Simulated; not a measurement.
# Na8Br8, PBE: a self-consistent calculation at fixed positions

Program: an electronic-structure code (development build), plane waves with its own PAW datasets. The cell is a slab in vacuum. It was generated, and needn't be a real material.

## Input

Lengths are in Å, energies in eV and positions fractional. Keys for the starting density, mixing and convergence are left out.

```yaml
crystal:
  lattice:
    - [7.233333, 0.0, 0.0]
    - [0.0733, -8.260204, 0.0]
    - [0.0, 0.0, 22.52682282]
  atoms:
    - { symbol: Na, position: [0.184439, 0.122328, 0.37900824] }
    - { symbol: Na, position: [0.273726, 0.130231, 0.53628499] }
    - { symbol: Na, position: [0.256489, 0.644008, 0.3818716] }
    - { symbol: Na, position: [0.730243, 0.392073, 0.53335204] }
    - { symbol: Na, position: [0.705284, 0.838214, 0.54336583] }
    - { symbol: Na, position: [0.746239, 0.404364, 0.38577717] }
    - { symbol: Na, position: [0.216984, 0.661483, 0.55750571] }
    - { symbol: Na, position: [0.771433, 0.907208, 0.37732796] }
    - { symbol: Br, position: [0.577321, 0.09416, 0.61613202] }
    - { symbol: Br, position: [0.889545, 0.111867, 0.46477818] }
    - { symbol: Br, position: [0.891783, 0.579928, 0.45863559] }
    - { symbol: Br, position: [0.389479, 0.384528, 0.45894079] }
    - { symbol: Br, position: [0.042422, 0.845155, 0.61749201] }
    - { symbol: Br, position: [0.075861, 0.341084, 0.62267205] }
    - { symbol: Br, position: [0.564064, 0.602536, 0.6139562] }
    - { symbol: Br, position: [0.487051, 0.871326, 0.47846948] }
kpoints:
  mp_grid: { grid: [3, 2, 1], shift: [0.5, 0.0, 0.0] }
magnetization:
  spin_polarized: false
scf:
  occupations: { method: fermi_dirac }
  lower_state_search: "off"
hamiltonian:
  pseudopotentials: { kind: paw }
  xc: pbe
efield:
  axis: 3
  dipole_correction: true
basis:
  ecutwfc: 420
```

## Result

- Free energy: -34170.6224 eV per cell, -2135.6639 eV per atom (its zero depends on the PAW datasets)
- Energy extrapolated to zero smearing: -34170.4339 eV per cell
- Valence electrons: 128
- k-points at the start of the run: 4
- Spin: not polarised

Electrons near each atom are the smooth valence density's integral over a sphere (radii in Å: Na 1.40, Br 1.40). The spheres may overlap, only waves up to 11 Å⁻¹ are summed, and the values aren't ionic charges.

| Atom | Electrons |
|---|---|
| Na 1 | 8.17 |
| Na 2 | 8.23 |
| Na 3 | 8.15 |
| Na 4 | 8.31 |
| Na 5 | 8.67 |
| Na 6 | 8.32 |
| Na 7 | 8.39 |
| Na 8 | 8.20 |
| Br 9 | 5.95 |
| Br 10 | 6.09 |
| Br 11 | 6.15 |
| Br 12 | 6.08 |
| Br 13 | 6.01 |
| Br 14 | 5.91 |
| Br 15 | 6.02 |
| Br 16 | 6.18 |

Long-wave Fourier components of the smooth valence density, as its integral over the cell times exp(-iG·r), in electrons:

| h k l | d, Å | Re | Im |
|---|---|---|---|
| 0 0 1 | 22.527 | -108 | -1.84 |
| 0 0 2 | 11.263 | 58.6 | 1.47 |
| 0 1 0 | 8.260 | -0.53 | 3.12 |
| 0 1 1 | 7.755 | -0.97 | -2.90 |
| 0 1 -1 | 7.755 | 2.80 | -2.19 |
| 0 0 3 | 7.509 | -6.86 | 2.27 |
| 1 0 0 | 7.233 | 0.00 | 4.70 |
| 1 0 1 | 6.887 | 2.96 | -7.66 |
| 1 0 -1 | 6.887 | -0.05 | -1.60 |
| 0 1 2 | 6.661 | 2.50 | 0.74 |
| 0 1 -2 | 6.661 | -5.52 | 1.30 |
| 1 0 2 | 6.086 | -7.44 | 9.27 |
| 1 0 -2 | 6.086 | -2.03 | -0.49 |
| 0 0 4 | 5.632 | -24.1 | -9.42 |

This state isn't known to be the ground state.
